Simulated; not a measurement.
# I4La4O2, a composed functional: a self-consistent calculation at fixed positions

Program: an electronic-structure code (development build), plane waves with its own PAW datasets. The cell is a known structure type with other elements put in, at an estimated volume. It was generated, and needn't be a real material.

## Input

Lengths are in Å, energies in eV and positions fractional. Keys for the starting density, mixing and convergence are left out.

```yaml
crystal:
  lattice:
    - [0.0, 0.0, 6.461644]
    - [7.39724, 0.0, 0.0]
    - [3.69862, 6.464339, -3.230822]
  atoms:
    - { symbol: I, position: [0.84922, 0.29914, 0.69844] }
    - { symbol: I, position: [0.15078, 0.70086, 0.30156] }
    - { symbol: I, position: [0.65078, 0.99758, 0.30156] }
    - { symbol: I, position: [0.34922, 0.00242, 0.69844] }
    - { symbol: La, position: [0.59013, 0.58214, 0.18026] }
    - { symbol: La, position: [0.40987, 0.41786, 0.81974] }
    - { symbol: La, position: [0.90987, 0.7624, 0.81974] }
    - { symbol: La, position: [0.09013, 0.2376, 0.18026] }
    - { symbol: O, position: [0.25, 0.5, 0.0] }
    - { symbol: O, position: [0.75, 0.5, 0.0] }
kpoints:
  mp_grid: { grid: [2, 2, 2], shift: [0, 0, 0] }
magnetization:
  spin_polarized: false
scf:
  occupations: { method: fermi_dirac }
hamiltonian:
  pseudopotentials: { kind: paw }
  xc:
    exchange: pbe
    correlation: pbe
    exx: { coeff: 0.277, omega: 0.323 }
basis:
  ecutwfc: 420
```

## Result

The hybrid ran on the mesh above. Its free energy and density were then corrected to a 3×3×3 mesh, by adding the change that a PBE run showed between the two meshes.

- Free energy: -56241.1236 eV per cell, -5624.1124 eV per atom (its zero depends on the PAW datasets)
- Valence electrons: 124
- k-points at the start of the run: 5
- Spin: not polarised

Electrons near each atom are the smooth valence density's integral over a sphere (radii in Å: I 1.40, La 1.40, O 0.95). The spheres may overlap, only waves up to 11 Å⁻¹ are summed, and the values aren't ionic charges.

| Atom | Electrons |
|---|---|
| I 1 | 15.14 |
| I 2 | 15.14 |
| I 3 | 15.14 |
| I 4 | 15.14 |
| La 5 | 8.20 |
| La 6 | 8.20 |
| La 7 | 8.20 |
| La 8 | 8.20 |
| O 9 | 5.74 |
| O 10 | 5.74 |

Long-wave Fourier components of the smooth valence density, as its integral over the cell times exp(-iG·r), in electrons:

| h k l | d, Å | Re | Im |
|---|---|---|---|
| 0 0 1 | 6.464 | 6.78 | 0.00 |
| 0 1 0 | 6.421 | -4.00 | 0.00 |
| 0 1 1 | 6.421 | -4.00 | 0.00 |
| 1 1 1 | 3.888 | 19.1 | 0.00 |
| 1 -1 0 | 3.888 | -19.1 | 0.00 |
| 1 1 -1 | 3.888 | -19.1 | 0.00 |
| 1 -1 -2 | 3.888 | 19.1 | 0.00 |
| 0 1 2 | 3.724 | -35.9 | 0.00 |
| 0 1 -1 | 3.724 | -35.9 | 0.00 |
| 0 2 1 | 3.699 | -15.6 | 0.00 |
| 0 0 2 | 3.232 | -35.9 | 0.00 |
| 2 0 -1 | 3.231 | 51.0 | 0.00 |
| 0 2 0 | 3.210 | 9.17 | 0.00 |
| 0 2 2 | 3.210 | 9.17 | 0.00 |

This state isn't known to be the ground state.
